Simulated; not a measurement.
# Cm2Si4, r2SCAN: a self-consistent calculation at fixed positions

Program: an electronic-structure code (development build), plane waves with its own PAW datasets. The cell is strained, with displaced atoms. It was generated, and needn't be a real material.

## Input

Lengths are in Å, energies in eV and positions fractional. Keys for the starting density, mixing and convergence are left out.

```yaml
crystal:
  lattice:
    - [-0.036705, 3.91261, 0.01206]
    - [3.975954, -0.036705, 0.025671]
    - [1.925187, 1.917076, -7.025646]
  atoms:
    - { symbol: Cm, position: [0.987781, 0.99625, 0.992466] }
    - { symbol: Cm, position: [0.757416, 0.243283, 0.490955] }
    - { symbol: Si, position: [0.397822, 0.418466, 0.170313] }
    - { symbol: Si, position: [0.15978, 0.683449, 0.670908] }
    - { symbol: Si, position: [0.325429, 0.832562, 0.339254] }
    - { symbol: Si, position: [0.587834, 0.575658, 0.839466] }
kpoints:
  mp_grid: { grid: [5, 5, 3], shift: [0.0, 0.5, 0.0] }
magnetization:
  spin_polarized: false
scf:
  occupations: { method: methfessel_paxton, width: 0.0153 }
hamiltonian:
  pseudopotentials: { kind: paw }
  xc: r2scan
basis:
  ecutwfc: 500
```

## Result

- Free energy: -34948.1172 eV per cell, -5824.6862 eV per atom (its zero depends on the PAW datasets)
- Energy extrapolated to zero smearing: -34948.1171 eV per cell
- Valence electrons: 52
- k-points at the start of the run: 38
- Spin: not polarised

Electrons near each atom are the smooth valence density's integral over a sphere (radii in Å: Cm 1.40, Si 1.40). The spheres may overlap, only waves up to 11 Å⁻¹ are summed, and the values aren't ionic charges.

| Atom | Electrons |
|---|---|
| Cm 1 | 15.57 |
| Cm 2 | 15.57 |
| Si 3 | 3.73 |
| Si 4 | 3.76 |
| Si 5 | 3.74 |
| Si 6 | 3.77 |

Long-wave Fourier components of the smooth valence density, as its integral over the cell times exp(-iG·r), in electrons:

| h k l | d, Å | Re | Im |
|---|---|---|---|
| 0 0 1 | 7.044 | 0.02 | -0.15 |
| 0 1 0 | 3.839 | 9.36 | -8.40 |
| 0 1 1 | 3.813 | 7.28 | 9.66 |
| 1 0 0 | 3.776 | 9.50 | 9.43 |
| 1 0 1 | 3.763 | 8.51 | -7.24 |
| 0 0 2 | 3.522 | 19.1 | 2.57 |
| 0 1 -1 | 3.054 | 9.78 | 9.36 |
| 0 1 2 | 3.015 | 11.1 | -8.44 |
| 1 0 -1 | 3.015 | 8.74 | -9.22 |
| 1 0 2 | 2.997 | 8.53 | 11.1 |
| 1 -1 0 | 2.815 | 0.02 | 1.11 |
| 1 1 1 | 2.763 | -0.08 | 0.95 |
| 1 -1 1 | 2.618 | 17.9 | 0.61 |
| 1 -1 -1 | 2.610 | 17.3 | -1.02 |

This state isn't known to be the ground state.
